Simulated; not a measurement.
# Si3Ni5, PBEsol: a self-consistent calculation at fixed positions

Program: an electronic-structure code (development build), plane waves with its own PAW datasets. The cell is a known structure type with other elements put in, then strained and with its atoms displaced. It was generated, and needn't be a real material.

## Input

Lengths are in Å, energies in eV and positions fractional. Keys for the starting density, mixing and convergence are left out.

```yaml
crystal:
  lattice:
    - [3.752459, 3.486718, -0.002195]
    - [3.748487, -3.482431, -0.000965]
    - [0.001553, 0.000652, -3.690778]
  atoms:
    - { symbol: Si, position: [0.24696, 0.260063, 0.493605] }
    - { symbol: Si, position: [0.76322, 0.748887, 0.512704] }
    - { symbol: Ni, position: [0.500852, 0.991689, 0.011155] }
    - { symbol: Ni, position: [0.99607, 0.505805, 0.992728] }
    - { symbol: Ni, position: [0.50316, 0.495124, 0.990417] }
    - { symbol: Si, position: [0.002802, 0.002549, 0.00219] }
    - { symbol: Ni, position: [0.217858, 0.779023, 0.498448] }
    - { symbol: Ni, position: [0.769974, 0.22719, 0.495239] }
kpoints:
  mp_grid: { grid: [4, 4, 5], shift: [0.0, 0.5, 0.0] }
magnetization:
  spin_polarized: false
scf:
  occupations: { method: fermi_dirac, width: 0.0303 }
  lower_state_search: "off"
hamiltonian:
  pseudopotentials: { kind: paw }
  xc: pbesol
basis:
  ecutwfc: 420
```

## Result

- Free energy: -30892.2950 eV per cell, -3861.5369 eV per atom (its zero depends on the PAW datasets)
- Energy extrapolated to zero smearing: -30892.2866 eV per cell
- Valence electrons: 102
- k-points at the start of the run: 40
- Spin: not polarised

Electrons near each atom are the smooth valence density's integral over a sphere (radii in Å: Si 1.40, Ni 1.38). The spheres may overlap, only waves up to 11 Å⁻¹ are summed, and the values aren't ionic charges.

| Atom | Electrons |
|---|---|
| Si 1 | 3.51 |
| Si 2 | 3.57 |
| Ni 3 | 17.87 |
| Ni 4 | 17.95 |
| Ni 5 | 17.71 |
| Si 6 | 3.71 |
| Ni 7 | 18.01 |
| Ni 8 | 17.96 |

Long-wave Fourier components of the smooth valence density, as its integral over the cell times exp(-iG·r), in electrons:

| h k l | d, Å | Re | Im |
|---|---|---|---|
| 1 0 0 | 5.109 | -8.12 | 0.96 |
| 0 1 0 | 5.103 | -8.58 | 0.81 |
| 1 1 0 | 3.751 | 13.3 | 0.36 |
| 0 0 1 | 3.691 | 13.1 | -0.01 |
| 1 -1 0 | 3.485 | -37.5 | -2.41 |
| 1 0 1 | 2.993 | -17.0 | 1.17 |
| 0 1 1 | 2.991 | -17.3 | -1.65 |
| 1 0 -1 | 2.990 | -17.2 | -0.18 |
| 0 1 -1 | 2.990 | -16.6 | 3.36 |
| 1 1 1 | 2.632 | -36.2 | -0.37 |
| 1 1 -1 | 2.630 | -36.1 | -1.43 |
| 2 0 0 | 2.554 | 13.3 | -1.77 |
| 0 2 0 | 2.551 | 13.1 | 2.13 |
| 1 -1 1 | 2.534 | 10.7 | 2.24 |

This state isn't known to be the ground state.
